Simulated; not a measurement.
# Bi2Rb2F12, PBE: a self-consistent calculation at fixed positions

Program: an electronic-structure code (development build), plane waves with its own PAW datasets. The cell is strained, with displaced atoms. It was generated, and needn't be a real material.

## Input

Lengths are in Å, energies in eV and positions fractional. Keys for the starting density, mixing and convergence are left out.

```yaml
crystal:
  lattice:
    - [4.039833, 6.788733, -0.039049]
    - [-3.773393, 2.093704, 2.662422]
    - [3.696062, -2.095191, 5.2127]
  atoms:
    - { symbol: Bi, position: [0.996862, 0.974189, 0.958227] }
    - { symbol: Bi, position: [0.491955, 0.974861, 0.500545] }
    - { symbol: Rb, position: [0.002834, 0.498696, 0.509063] }
    - { symbol: Rb, position: [0.497276, 0.501885, 0.01247] }
    - { symbol: F, position: [0.305826, 0.781942, 0.431466] }
    - { symbol: F, position: [0.796624, 0.755524, 0.879888] }
    - { symbol: F, position: [0.151355, 0.693458, 0.951617] }
    - { symbol: F, position: [0.668995, 0.766894, 0.433305] }
    - { symbol: F, position: [0.042912, 0.10609, 0.754226] }
    - { symbol: F, position: [0.550374, 0.086818, 0.238723] }
    - { symbol: F, position: [0.204252, 0.240121, 0.053691] }
    - { symbol: F, position: [0.694874, 0.176687, 0.569779] }
    - { symbol: F, position: [0.347749, 0.278019, 0.56288] }
    - { symbol: F, position: [0.87946, 0.306263, 0.073526] }
    - { symbol: F, position: [0.445882, 0.879675, 0.785628] }
    - { symbol: F, position: [0.977295, 0.929694, 0.237498] }
kpoints:
  mp_grid: { grid: [3, 4, 3], shift: [0.0, 0.5, 0.5] }
magnetization:
  spin_polarized: false
scf:
  occupations: { method: fermi_dirac }
  lower_state_search: "off"
hamiltonian:
  pseudopotentials: { kind: paw }
  xc: pbe
basis:
  ecutwfc: 420
```

## Result

- Free energy: -41023.0897 eV per cell, -2563.9431 eV per atom (its zero depends on the PAW datasets)
- Energy extrapolated to zero smearing: -41023.0897 eV per cell
- Valence electrons: 132
- k-points at the start of the run: 18
- Spin: not polarised

Electrons near each atom are the smooth valence density's integral over a sphere (radii in Å: Bi 1.40, Rb 1.40, F 0.96). The spheres may overlap, only waves up to 11 Å⁻¹ are summed, and the values aren't ionic charges.

| Atom | Electrons |
|---|---|
| Bi 1 | 14.53 |
| Bi 2 | 14.33 |
| Rb 3 | 7.44 |
| Rb 4 | 7.47 |
| F 5 | 6.85 |
| F 6 | 6.73 |
| F 7 | 6.75 |
| F 8 | 6.85 |
| F 9 | 7.03 |
| F 10 | 6.74 |
| F 11 | 6.70 |
| F 12 | 6.77 |
| F 13 | 6.74 |
| F 14 | 6.71 |
| F 15 | 6.69 |
| F 16 | 6.74 |

Long-wave Fourier components of the smooth valence density, as its integral over the cell times exp(-iG·r), in electrons:

| h k l | d, Å | Re | Im |
|---|---|---|---|
| 1 0 0 | 7.897 | 1.26 | -2.16 |
| 0 0 1 | 6.667 | 1.59 | 4.13 |
| 1 0 1 | 5.109 | 32.4 | 0.86 |
| 1 0 -1 | 5.080 | 25.9 | -5.49 |
| 0 1 0 | 5.025 | 30.1 | 3.82 |
| 1 -1 0 | 4.293 | -1.29 | 5.18 |
| 0 1 -1 | 4.291 | -2.81 | -1.96 |
| 1 1 0 | 4.188 | -4.43 | -0.04 |
| 2 0 0 | 3.948 | 24.5 | 1.11 |
| 1 -1 1 | 3.814 | 26.9 | 1.52 |
| 0 1 1 | 3.783 | -7.18 | 0.61 |
| 1 1 -1 | 3.728 | 18.6 | -0.47 |
| 1 -1 -1 | 3.435 | 28.3 | -7.34 |
| 2 0 1 | 3.406 | 2.17 | -1.53 |

This state isn't known to be the ground state.
